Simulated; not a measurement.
# Cu4Zn2Si2S8, PBE +U: a self-consistent calculation at fixed positions

Program: an electronic-structure code (development build), plane waves with its own PAW datasets. The cell is a slab in vacuum. It was generated, and needn't be a real material.

## Input

Lengths are in Å, energies in eV and positions fractional. Keys for the starting density, mixing and convergence are left out.

```yaml
crystal:
  lattice:
    - [6.320038, 0.0, 0.0]
    - [-0.025349, -6.117049, 0.0]
    - [0.0, 0.0, 16.381042]
  atoms:
    - { symbol: Cu, position: [0.170128, 0.624798, 0.279903], spin: 1.0 }
    - { symbol: Cu, position: [0.807749, 0.130016, 0.287658], spin: 1.0 }
    - { symbol: Cu, position: [0.171876, 0.650015, 0.056265], spin: -1.0 }
    - { symbol: Cu, position: [0.823052, 0.154971, 0.056913], spin: 1.0 }
    - { symbol: Zn, position: [0.339936, 0.141552, 0.168709], spin: 0.0 }
    - { symbol: Zn, position: [0.653425, 0.618724, 0.397039], spin: 0.0 }
    - { symbol: Si, position: [0.670428, 0.648238, 0.168256], spin: 0.0 }
    - { symbol: Si, position: [0.312183, 0.121865, 0.394452], spin: 0.0 }
    - { symbol: S, position: [0.359267, 0.51682, 0.167863], spin: 0.0 }
    - { symbol: S, position: [0.630813, 0.003723, 0.39964], spin: 0.0 }
    - { symbol: S, position: [0.665758, 0.992773, 0.171549], spin: 0.0 }
    - { symbol: S, position: [0.312634, 0.456718, 0.391448], spin: 0.0 }
    - { symbol: S, position: [0.15641, 0.02257, 0.288814], spin: 0.0 }
    - { symbol: S, position: [0.820808, 0.520361, 0.273124], spin: 0.0 }
    - { symbol: S, position: [0.171049, 0.031468, 0.05202], spin: 0.0 }
    - { symbol: S, position: [0.820599, 0.535539, 0.061186], spin: 0.0 }
kpoints:
  mp_grid: { grid: [3, 3, 1], shift: [0.5, 0.0, 0.0] }
magnetization:
  spin_polarized: true
scf:
  occupations: { method: fermi_dirac }
hamiltonian:
  pseudopotentials: { kind: paw }
  xc: pbe
  hubbard:
    projectors: all-electron-ortho-atomic
    sites: [{ species: Cu, l: d, u_eff: 4.44 }]
basis:
  ecutwfc: 420
```

## Result

- Free energy: -41629.5922 eV per cell, -2601.8495 eV per atom (its zero depends on the PAW datasets)
- Energy extrapolated to zero smearing: -41629.5117 eV per cell
- Valence electrons: 156
- k-points at the start of the run: 5
- Spin: collinear
- Total spin moment of the cell: about -0.2 μB

Electrons near each atom are the smooth valence density's integral over a sphere (radii in Å: Cu 1.40, Zn 1.40, Si 1.40, S 1.32). The spheres may overlap, only waves up to 11 Å⁻¹ are summed, and the values aren't ionic charges. The spin moments are the program's own, from other spheres that don't overlap.

| Atom | Electrons | Spin moment, μB |
|---|---|---|
| Cu 1 | 18.74 | 0.00 |
| Cu 2 | 18.77 | 0.00 |
| Cu 3 | 18.48 | 0.04 |
| Cu 4 | 18.46 | 0.04 |
| Zn 5 | 11.55 | 0.00 |
| Zn 6 | 11.16 | 0.00 |
| Si 7 | 4.20 | 0.00 |
| Si 8 | 3.91 | -0.09 |
| S 9 | 5.58 | 0.01 |
| S 10 | 5.44 | -0.03 |
| S 11 | 5.61 | 0.01 |
| S 12 | 5.52 | -0.03 |
| S 13 | 5.54 | -0.02 |
| S 14 | 5.55 | 0.00 |
| S 15 | 5.28 | 0.09 |
| S 16 | 5.45 | 0.01 |

Long-wave Fourier components of the smooth valence density, as its integral over the cell times exp(-iG·r), in electrons:

| h k l | d, Å | Re | Im |
|---|---|---|---|
| 0 0 1 | 16.381 | 27.8 | -106 |
| 0 0 2 | 8.191 | -14.0 | -8.90 |
| 1 0 0 | 6.320 | 15.0 | 0.70 |
| 0 1 0 | 6.117 | -1.23 | -2.17 |
| 1 0 1 | 5.896 | 18.2 | -15.5 |
| 1 0 -1 | 5.896 | 19.6 | -0.06 |
| 0 1 1 | 5.731 | 2.72 | -5.09 |
| 0 1 -1 | 5.731 | 8.26 | -5.17 |
| 0 0 3 | 5.460 | 33.1 | -22.8 |
| 1 0 2 | 5.004 | -9.95 | -2.62 |
| 1 0 -2 | 5.004 | 11.7 | 10.4 |
| 0 1 2 | 4.901 | -9.82 | -3.67 |
| 0 1 -2 | 4.901 | 4.42 | 11.1 |
| 1 -1 0 | 4.404 | -28.9 | 21.7 |

This state isn't known to be the ground state.
